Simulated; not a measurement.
# Ti6C2, r2SCAN: a self-consistent calculation at fixed positions

Program: an electronic-structure code (development build), plane waves with its own PAW datasets. The cell is a known structure type with other elements put in, at an estimated volume. It was generated, and needn't be a real material.

## Input

Lengths are in Å, energies in eV and positions fractional. Keys for the starting density, mixing and convergence are left out.

```yaml
crystal:
  lattice:
    - [5.003282, 0.0, 0.0]
    - [-2.50164049, 4.33297619, 0.0]
    - [-2.50164049, 1.4443254, 4.73258996]
  atoms:
    - { symbol: Ti, position: [0.5833, 0.75, 0.75] }
    - { symbol: Ti, position: [0.25, 0.0833, 0.75] }
    - { symbol: Ti, position: [0.9167, 0.4167, 0.75] }
    - { symbol: Ti, position: [0.4167, 0.25, 0.25] }
    - { symbol: Ti, position: [0.75, 0.9167, 0.25] }
    - { symbol: Ti, position: [0.0833, 0.5833, 0.25] }
    - { symbol: C, position: [0.0, 0.0, 0.0] }
    - { symbol: C, position: [0.5, 0.5, 0.5] }
kpoints:
  mp_grid: { grid: [4, 4, 4], shift: [0.0, 0.0, 0.0] }
magnetization:
  spin_polarized: false
scf:
  occupations: { method: cold, width: 0.0536 }
  lower_state_search: "off"
hamiltonian:
  pseudopotentials: { kind: paw }
  xc: r2scan
basis:
  ecutwfc: 500
```

## Result

- Free energy: -15532.7804 eV per cell, -1941.5975 eV per atom (its zero depends on the PAW datasets)
- Energy extrapolated to zero smearing: -15532.7782 eV per cell
- Valence electrons: 80
- k-points at the start of the run: 13
- Spin: not polarised

Electrons near each atom are the smooth valence density's integral over a sphere (radii in Å: Ti 1.40, C 1.06). The spheres may overlap, only waves up to 11 Å⁻¹ are summed, and the values aren't ionic charges.

| Atom | Electrons |
|---|---|
| Ti 1 | 11.39 |
| Ti 2 | 11.39 |
| Ti 3 | 11.39 |
| Ti 4 | 11.39 |
| Ti 5 | 11.39 |
| Ti 6 | 11.39 |
| C 7 | 4.23 |
| C 8 | 4.23 |

Long-wave Fourier components of the smooth valence density, as its integral over the cell times exp(-iG·r), in electrons:

| h k l | d, Å | Re | Im |
|---|---|---|---|
| 1 0 -1 | 3.699 | 5.85 | 0.00 |
| 0 1 1 | 3.699 | 5.85 | 0.00 |
| 1 -1 0 | 3.699 | 5.85 | 0.00 |
| 0 1 -1 | 2.746 | 4.41 | 0.00 |
| 1 0 1 | 2.746 | 4.41 | 0.00 |
| 1 -1 -2 | 2.746 | 4.41 | 0.00 |
| 1 -2 -1 | 2.502 | -14.6 | 0.00 |
| 1 1 0 | 2.502 | -14.6 | 0.00 |
| 2 -1 -1 | 2.502 | -14.6 | 0.00 |
| 0 0 2 | 2.366 | -31.3 | 0.00 |
| 1 1 1 | 2.212 | 28.1 | 0.00 |
| 1 1 -1 | 2.212 | -28.1 | 0.00 |
| 1 -2 0 | 2.212 | 28.1 | 0.00 |
| 2 -1 0 | 2.212 | -28.1 | 0.00 |

This state isn't known to be the ground state.
